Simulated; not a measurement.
# Sb3O10, r2SCAN: a self-consistent calculation at fixed positions

Program: an electronic-structure code (development build), plane waves with its own PAW datasets. The cell is a crystal's, with a point defect. It was generated, and needn't be a real material.

## Input

Lengths are in Å, energies in eV and positions fractional. Keys for the starting density, mixing and convergence are left out.

```yaml
crystal:
  lattice:
    - [0.00045, 4.66947, 0.00701]
    - [6.170203, -2.33414, -0.001492]
    - [1.270937, -0.007596, -5.141449]
  atoms:
    - { symbol: Sb, position: [0.407502, 0.293843, 0.703719] }
    - { symbol: Sb, position: [0.099728, 0.749319, 0.779436] }
    - { symbol: Sb, position: [0.849308, 0.279164, 0.210739] }
    - { symbol: O, position: [0.398876, 0.612778, 0.626141] }
    - { symbol: O, position: [0.771624, 0.370933, 0.88995] }
    - { symbol: O, position: [0.655838, 0.405244, 0.334545] }
    - { symbol: O, position: [0.243716, 0.584333, 0.168178] }
    - { symbol: O, position: [0.810225, 0.78188, 0.980818] }
    - { symbol: O, position: [0.033557, 0.207526, 0.556091] }
    - { symbol: O, position: [0.154299, 0.202194, 0.064002] }
    - { symbol: O, position: [0.994555, 0.819097, 0.441423] }
    - { symbol: O, position: [0.45292, 0.998385, 0.764199] }
    - { symbol: O, position: [0.602437, 0.982185, 0.222126] }
kpoints:
  mp_grid: { grid: [4, 3, 4], shift: [0.0, 0.0, 0.0] }
magnetization:
  spin_polarized: true
scf:
  occupations: { method: fermi_dirac, width: 0.0159 }
hamiltonian:
  pseudopotentials: { kind: paw }
  xc: r2scan
total_charge: 1
basis:
  ecutwfc: 500
```

## Result

- Free energy: -25167.3117 eV per cell, -1935.9471 eV per atom (its zero depends on the PAW datasets)
- Energy extrapolated to zero smearing: -25167.3108 eV per cell
- Valence electrons: 104
- k-points at the start of the run: 26
- Spin: collinear
- Total spin moment of the cell: about 6.0 μB

Electrons near each atom are the smooth valence density's integral over a sphere (radii in Å: Sb 1.40, O 0.95). The spheres may overlap, only waves up to 11 Å⁻¹ are summed, and the values aren't ionic charges. The spin moments are the program's own, from other spheres that don't overlap.

| Atom | Electrons | Spin moment, μB |
|---|---|---|
| Sb 1 | 13.73 | -0.01 |
| Sb 2 | 13.98 | -0.01 |
| Sb 3 | 15.26 | 0.00 |
| O 4 | 5.47 | 0.65 |
| O 5 | 5.98 | 0.02 |
| O 6 | 5.95 | 0.11 |
| O 7 | 5.34 | 0.96 |
| O 8 | 5.44 | 0.84 |
| O 9 | 5.75 | 0.24 |
| O 10 | 5.65 | 0.48 |
| O 11 | 5.42 | 0.88 |
| O 12 | 5.77 | 0.14 |
| O 13 | 5.36 | 1.10 |

Long-wave Fourier components of the smooth valence density, as its integral over the cell times exp(-iG·r), in electrons:

| h k l | d, Å | Re | Im |
|---|---|---|---|
| 0 1 0 | 5.991 | -5.52 | -12.2 |
| 0 0 1 | 5.142 | 3.57 | 7.88 |
| 0 1 1 | 4.466 | -9.21 | 1.90 |
| 1 0 0 | 4.352 | 5.97 | -1.06 |
| 1 -1 0 | 4.349 | -7.92 | -7.43 |
| 0 1 -1 | 3.508 | 9.50 | -0.36 |
| 1 -1 -1 | 3.478 | -24.1 | -6.60 |
| 1 0 1 | 3.469 | 23.1 | -1.81 |
| 1 0 -1 | 3.192 | -14.1 | 12.3 |
| 1 -1 1 | 3.183 | 10.3 | 8.30 |
| 1 1 0 | 3.036 | 9.52 | 6.53 |
| 1 -2 0 | 3.034 | -5.67 | 3.39 |
| 0 2 0 | 2.995 | -25.8 | 9.58 |
| 0 2 1 | 2.909 | -0.84 | -8.92 |

This state isn't known to be the ground state.
